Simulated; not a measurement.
# NaO2Cu, PBE: a self-consistent calculation at fixed positions

Program: an electronic-structure code (development build), plane waves with its own PAW datasets. The cell is a slab in vacuum. It was generated, and needn't be a real material.

## Input

Lengths are in Å, energies in eV and positions fractional. Keys for the starting density, mixing and convergence are left out.

```yaml
crystal:
  lattice:
    - [2.797044, 0.0, 0.0]
    - [1.404905, 3.236544, 0.0]
    - [0.0, 0.0, 15.221218]
  atoms:
    - { symbol: Na, position: [0.416386, 0.480178, 0.057114], spin: 0.0 }
    - { symbol: O, position: [0.300894, 0.856987, 0.304946], spin: 0.0 }
    - { symbol: O, position: [0.173024, 0.102278, 0.146239], spin: 0.0 }
    - { symbol: Cu, position: [0.630746, 0.985822, 0.219321], spin: 1.0 }
kpoints:
  mp_grid: { grid: [7, 6, 1], shift: [0.5, 0.5, 0.0] }
magnetization:
  spin_polarized: true
scf:
  occupations: { method: fermi_dirac }
hamiltonian:
  pseudopotentials: { kind: paw }
  xc: pbe
basis:
  ecutwfc: 420
```

## Result

- Free energy: -9242.1476 eV per cell, -2310.5369 eV per atom (its zero depends on the PAW datasets)
- Energy extrapolated to zero smearing: -9242.1115 eV per cell
- Valence electrons: 40
- k-points at the start of the run: 21
- Spin: collinear
- Total spin moment of the cell: about 0.3 μB

Electrons near each atom are the smooth valence density's integral over a sphere (radii in Å: Na 1.40, O 0.95, Cu 1.40). The spheres may overlap, only waves up to 11 Å⁻¹ are summed, and the values aren't ionic charges. The spin moments are the program's own, from other spheres that don't overlap.

| Atom | Electrons | Spin moment, μB |
|---|---|---|
| Na 1 | 8.39 | 0.00 |
| O 2 | 5.42 | 0.21 |
| O 3 | 5.79 | -0.01 |
| Cu 4 | 19.91 | 0.03 |

Long-wave Fourier components of the smooth valence density, as its integral over the cell times exp(-iG·r), in electrons:

| h k l | d, Å | Re | Im |
|---|---|---|---|
| 0 0 1 | 15.221 | 13.3 | -31.9 |
| 0 0 2 | 7.611 | -16.4 | -14.2 |
| 0 0 3 | 5.074 | -6.06 | 7.86 |
| 0 0 4 | 3.805 | 8.64 | 1.44 |
| 0 1 0 | 3.236 | 14.6 | 1.20 |
| 0 1 1 | 3.166 | -0.08 | -20.9 |
| 0 1 -1 | 3.166 | -4.25 | 14.1 |
| 0 0 5 | 3.044 | 5.37 | -9.58 |
| 0 1 2 | 2.978 | -25.9 | -6.50 |
| 0 1 -2 | 2.978 | -16.3 | -0.96 |
| 0 1 3 | 2.729 | -15.7 | 21.0 |
| 0 1 -3 | 2.729 | -7.06 | -13.1 |
| 1 1 0 | 2.569 | -3.51 | 5.43 |
| 1 0 0 | 2.566 | -13.8 | -0.61 |

This state isn't known to be the ground state.
